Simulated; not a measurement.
# Au4Lu4, PBE: a self-consistent calculation at fixed positions

Program: an electronic-structure code (development build), plane waves with its own PAW datasets. The cell is strained, with displaced atoms. It was generated, and needn't be a real material.

## Input

Lengths are in Å, energies in eV and positions fractional. Keys for the starting density, mixing and convergence are left out.

```yaml
crystal:
  lattice:
    - [7.133857, -0.008291, 0.119829]
    - [-0.008291, 7.059991, 0.026529]
    - [0.059914, 0.013264, 3.593207]
  atoms:
    - { symbol: Au, position: [0.968638, 0.958526, 0.021463] }
    - { symbol: Au, position: [0.99958, 0.47392, 0.975308] }
    - { symbol: Au, position: [0.509135, 0.966488, 0.980217] }
    - { symbol: Au, position: [0.549255, 0.467465, 0.050903] }
    - { symbol: Lu, position: [0.226062, 0.28954, 0.516229] }
    - { symbol: Lu, position: [0.245203, 0.778447, 0.550698] }
    - { symbol: Lu, position: [0.763536, 0.297288, 0.485779] }
    - { symbol: Lu, position: [0.790722, 0.741555, 0.622733] }
kpoints:
  mp_grid: { grid: [3, 3, 5], shift: [0.0, 0.0, 0.0] }
magnetization:
  spin_polarized: false
scf:
  occupations: { method: fermi_dirac }
  lower_state_search: "off"
hamiltonian:
  pseudopotentials: { kind: paw }
  xc: pbe
basis:
  ecutwfc: 420
```

## Result

- Free energy: -111531.2095 eV per cell, -13941.4012 eV per atom (its zero depends on the PAW datasets)
- Energy extrapolated to zero smearing: -111531.1344 eV per cell
- Valence electrons: 176
- k-points at the start of the run: 23
- Spin: not polarised

Electrons near each atom are the smooth valence density's integral over a sphere (radii in Å: Au 1.40, Lu 1.40). The spheres may overlap, only waves up to 11 Å⁻¹ are summed, and the values aren't ionic charges.

| Atom | Electrons |
|---|---|
| Au 1 | 18.00 |
| Au 2 | 18.14 |
| Au 3 | 17.82 |
| Au 4 | 17.98 |
| Lu 5 | 22.87 |
| Lu 6 | 22.83 |
| Lu 7 | 23.09 |
| Lu 8 | 23.11 |

Long-wave Fourier components of the smooth valence density, as its integral over the cell times exp(-iG·r), in electrons:

| h k l | d, Å | Re | Im |
|---|---|---|---|
| 1 0 0 | 7.131 | 12.4 | 9.22 |
| 0 1 0 | 7.060 | -9.87 | 3.07 |
| 1 -1 0 | 5.023 | -3.06 | -9.20 |
| 1 1 0 | 5.011 | -2.57 | -4.44 |
| 0 0 1 | 3.592 | -16.1 | 17.1 |
| 2 0 0 | 3.565 | -21.5 | 1.60 |
| 0 2 0 | 3.530 | -19.5 | 45.8 |
| 1 0 1 | 3.252 | -8.83 | 17.1 |
| 0 1 1 | 3.211 | -10.5 | 8.30 |
| 0 1 -1 | 3.192 | 25.5 | 3.87 |
| 2 -1 0 | 3.186 | 20.2 | 8.25 |
| 2 1 0 | 3.179 | -4.23 | 11.7 |
| 1 -2 0 | 3.167 | -11.9 | 4.29 |
| 1 0 -1 | 3.165 | -5.43 | 5.00 |

This state isn't known to be the ground state.
